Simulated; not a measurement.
# RbTiCs2F6, r2SCAN: a self-consistent calculation at fixed positions

Program: an electronic-structure code (development build), plane waves with its own PAW datasets. The cell is a known structure type with other elements put in, then strained and with its atoms displaced. It was generated, and needn't be a real material.

## Input

Lengths are in Å, energies in eV and positions fractional. Keys for the starting density, mixing and convergence are left out.

```yaml
crystal:
  lattice:
    - [0.102341, 5.017357, 4.906992]
    - [4.584102, 0.304557, 4.704776]
    - [4.776378, 5.007417, 0.112281]
  atoms:
    - { symbol: Rb, position: [0.483681, 0.502526, 0.490935] }
    - { symbol: Ti, position: [0.989278, 0.006228, 0.015128] }
    - { symbol: Cs, position: [0.266288, 0.257662, 0.237227] }
    - { symbol: Cs, position: [0.732615, 0.750466, 0.750987] }
    - { symbol: F, position: [0.766318, 0.232017, 0.23038] }
    - { symbol: F, position: [0.222976, 0.789931, 0.225959] }
    - { symbol: F, position: [0.215551, 0.763427, 0.809127] }
    - { symbol: F, position: [0.785724, 0.246462, 0.752945] }
    - { symbol: F, position: [0.231382, 0.206325, 0.776684] }
    - { symbol: F, position: [0.766254, 0.778763, 0.239104] }
kpoints:
  mp_grid: { grid: [3, 4, 3], shift: [0.5, 0.5, 0.0] }
magnetization:
  spin_polarized: false
scf:
  occupations: { method: fermi_dirac }
  lower_state_search: "off"
hamiltonian:
  pseudopotentials: { kind: paw }
  xc: r2scan
basis:
  ecutwfc: 500
```

## Result

- Free energy: -22027.0319 eV per cell, -2202.7032 eV per atom (its zero depends on the PAW datasets)
- Energy extrapolated to zero smearing: -22026.9061 eV per cell
- Valence electrons: 81
- k-points at the start of the run: 18
- Spin: not polarised

Electrons near each atom are the smooth valence density's integral over a sphere (radii in Å: Rb 1.40, Ti 1.40, Cs 1.40, F 0.96). The spheres may overlap, only waves up to 11 Å⁻¹ are summed, and the values aren't ionic charges.

| Atom | Electrons |
|---|---|
| Rb 1 | 7.54 |
| Ti 2 | 10.70 |
| Cs 3 | 6.67 |
| Cs 4 | 6.67 |
| F 5 | 6.72 |
| F 6 | 6.70 |
| F 7 | 6.71 |
| F 8 | 6.68 |
| F 9 | 6.71 |
| F 10 | 6.70 |

Long-wave Fourier components of the smooth valence density, as its integral over the cell times exp(-iG·r), in electrons:

| h k l | d, Å | Re | Im |
|---|---|---|---|
| 1 1 1 | 5.668 | 11.3 | -1.84 |
| 1 0 0 | 5.510 | 7.77 | 0.00 |
| 0 0 1 | 5.504 | 9.30 | -1.65 |
| 0 1 0 | 5.210 | 8.66 | -0.30 |
| 1 0 1 | 4.845 | 17.8 | -1.62 |
| 1 1 0 | 4.741 | 18.1 | -0.54 |
| 0 1 1 | 4.622 | 18.2 | -0.40 |
| 2 1 1 | 3.507 | 9.85 | 2.43 |
| 1 1 2 | 3.455 | 9.85 | 1.59 |
| 1 0 -1 | 3.347 | 9.21 | -2.47 |
| 0 1 -1 | 3.282 | 8.58 | 2.23 |
| 1 2 1 | 3.273 | 8.99 | -2.59 |
| 1 -1 0 | 3.244 | 8.39 | -0.34 |
| 2 1 2 | 3.006 | 2.89 | -2.26 |

This state isn't known to be the ground state.
